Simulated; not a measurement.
# OsCd, r2SCAN: a self-consistent calculation at fixed positions

Program: an electronic-structure code (development build), plane waves with its own PAW datasets. The cell is a known structure type with other elements put in, then strained and with its atoms displaced. It was generated, and needn't be a real material.

## Input

Lengths are in Å, energies in eV and positions fractional. Keys for the starting density, mixing and convergence are left out.

```yaml
crystal:
  lattice:
    - [3.087613, -0.050979, -0.066301]
    - [-1.587956, 2.925414, 0.055034]
    - [-1.639994, 1.023182, 4.293625]
  atoms:
    - { symbol: Os, position: [0.550542, 0.435778, 0.55652] }
    - { symbol: Cd, position: [0.919045, 0.996576, 0.998486] }
kpoints:
  mp_grid: { grid: [7, 6, 4], shift: [0.0, 0.0, 0.0] }
magnetization:
  spin_polarized: false
scf:
  occupations: { method: fermi_dirac, width: 0.0599 }
  lower_state_search: "off"
hamiltonian:
  pseudopotentials: { kind: paw }
  xc: r2scan
basis:
  ecutwfc: 500
```

## Result

- Free energy: -19662.5096 eV per cell, -9831.2548 eV per atom (its zero depends on the PAW datasets)
- Energy extrapolated to zero smearing: -19662.4952 eV per cell
- Valence electrons: 36
- k-points at the start of the run: 86
- Spin: not polarised

Electrons near each atom are the smooth valence density's integral over a sphere (radii in Å: Os 1.40, Cd 1.40). The spheres may overlap, only waves up to 11 Å⁻¹ are summed, and the values aren't ionic charges.

| Atom | Electrons |
|---|---|
| Os 1 | 14.64 |
| Cd 2 | 19.10 |

Long-wave Fourier components of the smooth valence density, as its integral over the cell times exp(-iG·r), in electrons:

| h k l | d, Å | Re | Im |
|---|---|---|---|
| 0 0 1 | 4.250 | 4.95 | 4.32 |
| 0 1 0 | 2.818 | 5.08 | -3.09 |
| 1 -1 -1 | 2.721 | 3.53 | 8.70 |
| 0 1 1 | 2.652 | 20.1 | 0.74 |
| 1 0 0 | 2.616 | 3.25 | 8.38 |
| 1 0 -1 | 2.503 | 17.5 | 5.89 |
| 1 -1 0 | 2.494 | 15.7 | 0.65 |
| 1 -1 -2 | 2.132 | 14.6 | 4.45 |
| 0 1 -1 | 2.130 | 14.0 | 4.03 |
| 0 0 2 | 2.125 | 14.1 | -3.40 |
| 1 0 1 | 2.027 | 12.2 | 1.39 |
| 0 1 2 | 1.928 | 4.31 | 1.82 |
| 1 0 -2 | 1.877 | 3.42 | 2.24 |
| 1 -1 1 | 1.834 | 5.23 | 7.62 |

This state isn't known to be the ground state.
